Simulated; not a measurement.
# Na2O2C2N2, a composed functional: a self-consistent calculation at fixed positions

Program: an electronic-structure code (development build), plane waves with its own PAW datasets. The cell is disordered. It was generated, and needn't be a real material.

## Input

Lengths are in Å, energies in eV and positions fractional. Keys for the starting density, mixing and convergence are left out.

```yaml
crystal:
  lattice:
    - [5.501415, 1.055725, -0.138589]
    - [-0.269303, 4.498712, -0.080793]
    - [-1.061575, -0.331959, 4.569988]
  atoms:
    - { symbol: Na, position: [0.666591, 0.072527, 0.763144] }
    - { symbol: Na, position: [0.083613, 0.35521, 0.511187] }
    - { symbol: O, position: [0.883037, 0.551239, 0.966077] }
    - { symbol: O, position: [0.164522, 0.079125, 0.001014] }
    - { symbol: C, position: [0.847507, 0.875932, 0.304038] }
    - { symbol: C, position: [0.415375, 0.748663, 0.310019] }
    - { symbol: "N", position: [0.589944, 0.334628, 0.258472] }
    - { symbol: "N", position: [0.453133, 0.613073, 0.868244] }
kpoints:
  mp_grid: { grid: [4, 4, 4], shift: [0.5, 0.5, 0.5] }
magnetization:
  spin_polarized: false
scf:
  occupations: { method: cold, width: 0.0171 }
  lower_state_search: "off"
hamiltonian:
  pseudopotentials: { kind: paw }
  xc: { exchange: r2scan, correlation: pbesol }
basis:
  ecutwfc: 500
```

## Result

- Free energy: -5372.8607 eV per cell, -671.6076 eV per atom (its zero depends on the PAW datasets)
- Energy extrapolated to zero smearing: -5372.8607 eV per cell
- Valence electrons: 48
- k-points at the start of the run: 32
- Spin: not polarised

Electrons near each atom are the smooth valence density's integral over a sphere (radii in Å: Na 1.40, O 0.95, C 1.06, N 1.02). The spheres may overlap, only waves up to 11 Å⁻¹ are summed, and the values aren't ionic charges.

| Atom | Electrons |
|---|---|
| Na 1 | 8.27 |
| Na 2 | 8.21 |
| O 3 | 5.28 |
| O 4 | 5.27 |
| C 5 | 2.91 |
| C 6 | 2.92 |
| N 7 | 4.23 |
| N 8 | 4.16 |

Long-wave Fourier components of the smooth valence density, as its integral over the cell times exp(-iG·r), in electrons:

| h k l | d, Å | Re | Im |
|---|---|---|---|
| 1 0 0 | 5.377 | 1.03 | 3.90 |
| 0 0 1 | 4.539 | 4.07 | 2.56 |
| 0 1 0 | 4.465 | -1.27 | -6.05 |
| 1 0 -1 | 4.001 | 0.78 | 3.18 |
| 1 1 0 | 3.647 | -3.82 | -1.89 |
| 1 -1 0 | 3.256 | -2.05 | 6.01 |
| 0 1 -1 | 3.253 | 0.40 | 1.36 |
| 1 1 -1 | 3.180 | 7.41 | -0.99 |
| 0 1 1 | 3.118 | 4.28 | 7.66 |
| 1 0 1 | 3.104 | -5.32 | 0.72 |
| 1 -1 -1 | 2.813 | 9.08 | -5.33 |
| 2 0 0 | 2.688 | 2.41 | -8.35 |
| 2 0 -1 | 2.621 | -7.64 | 7.93 |
| 1 1 1 | 2.594 | 0.18 | -6.10 |

This state isn't known to be the ground state.
